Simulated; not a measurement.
# Li2Be2B2O6, PBE: a self-consistent calculation at fixed positions

Program: an electronic-structure code (development build), plane waves with its own PAW datasets. The cell is disordered. It was generated, and needn't be a real material.

## Input

Lengths are in Å, energies in eV and positions fractional. Keys for the starting density, mixing and convergence are left out.

```yaml
crystal:
  lattice:
    - [4.706223, -0.27599, -0.857823]
    - [0.713423, 4.679263, -0.251216]
    - [-0.947144, -1.040813, 5.10472]
  atoms:
    - { symbol: Li, position: [0.039914, 0.115517, 0.006372] }
    - { symbol: Li, position: [0.686193, 0.270701, 0.539342] }
    - { symbol: Be, position: [0.270157, 0.237958, 0.700368] }
    - { symbol: Be, position: [0.30465, 0.619821, 0.28954] }
    - { symbol: B, position: [0.002074, 0.852784, 0.511379] }
    - { symbol: B, position: [0.659929, 0.812981, 0.654816] }
    - { symbol: O, position: [0.475444, 0.962566, 0.939745] }
    - { symbol: O, position: [0.66717, 0.740448, 0.176107] }
    - { symbol: O, position: [0.636485, 0.321181, 0.116088] }
    - { symbol: O, position: [0.204283, 0.675116, 0.814583] }
    - { symbol: O, position: [0.020619, 0.430919, 0.401125] }
    - { symbol: O, position: [0.890006, 0.582808, 0.955168] }
kpoints:
  mp_grid: { grid: [4, 4, 4], shift: [0.5, 0.0, 0.0] }
magnetization:
  spin_polarized: false
scf:
  occupations: { method: fermi_dirac }
  lower_state_search: "off"
hamiltonian:
  pseudopotentials: { kind: paw }
  xc: pbe
basis:
  ecutwfc: 420
```

## Result

- Free energy: -4292.0548 eV per cell, -357.6712 eV per atom (its zero depends on the PAW datasets)
- Energy extrapolated to zero smearing: -4291.9836 eV per cell
- Valence electrons: 52
- k-points at the start of the run: 32
- Spin: not polarised

Electrons near each atom are the smooth valence density's integral over a sphere (radii in Å: Li 1.40, Be 1.31, B 1.15, O 0.95). The spheres may overlap, only waves up to 11 Å⁻¹ are summed, and the values aren't ionic charges.

| Atom | Electrons |
|---|---|
| Li 1 | 2.91 |
| Li 2 | 2.94 |
| Be 3 | 1.76 |
| Be 4 | 1.67 |
| B 5 | 2.52 |
| B 6 | 2.37 |
| O 7 | 5.45 |
| O 8 | 5.41 |
| O 9 | 5.41 |
| O 10 | 5.47 |
| O 11 | 5.50 |
| O 12 | 5.41 |

Long-wave Fourier components of the smooth valence density, as its integral over the cell times exp(-iG·r), in electrons:

| h k l | d, Å | Re | Im |
|---|---|---|---|
| 0 0 1 | 4.822 | 10.1 | -0.65 |
| 0 1 0 | 4.561 | -6.44 | 6.17 |
| 1 0 0 | 4.511 | 1.41 | 6.52 |
| 1 0 -1 | 4.003 | -14.3 | 1.63 |
| 0 1 -1 | 3.836 | 6.44 | 0.10 |
| 1 1 -1 | 3.402 | 1.54 | -4.79 |
| 1 1 0 | 3.223 | -6.39 | -2.13 |
| 1 -1 0 | 3.192 | -10.1 | -2.30 |
| 0 1 1 | 2.959 | -2.49 | 7.07 |
| 1 0 1 | 2.864 | 2.13 | 3.77 |
| 1 -1 -1 | 2.726 | -2.24 | 0.02 |
| 1 -1 1 | 2.601 | -0.82 | -9.93 |
| 1 0 -2 | 2.487 | -5.82 | -4.37 |
| 1 1 -2 | 2.480 | -3.06 | 3.81 |

This state isn't known to be the ground state.
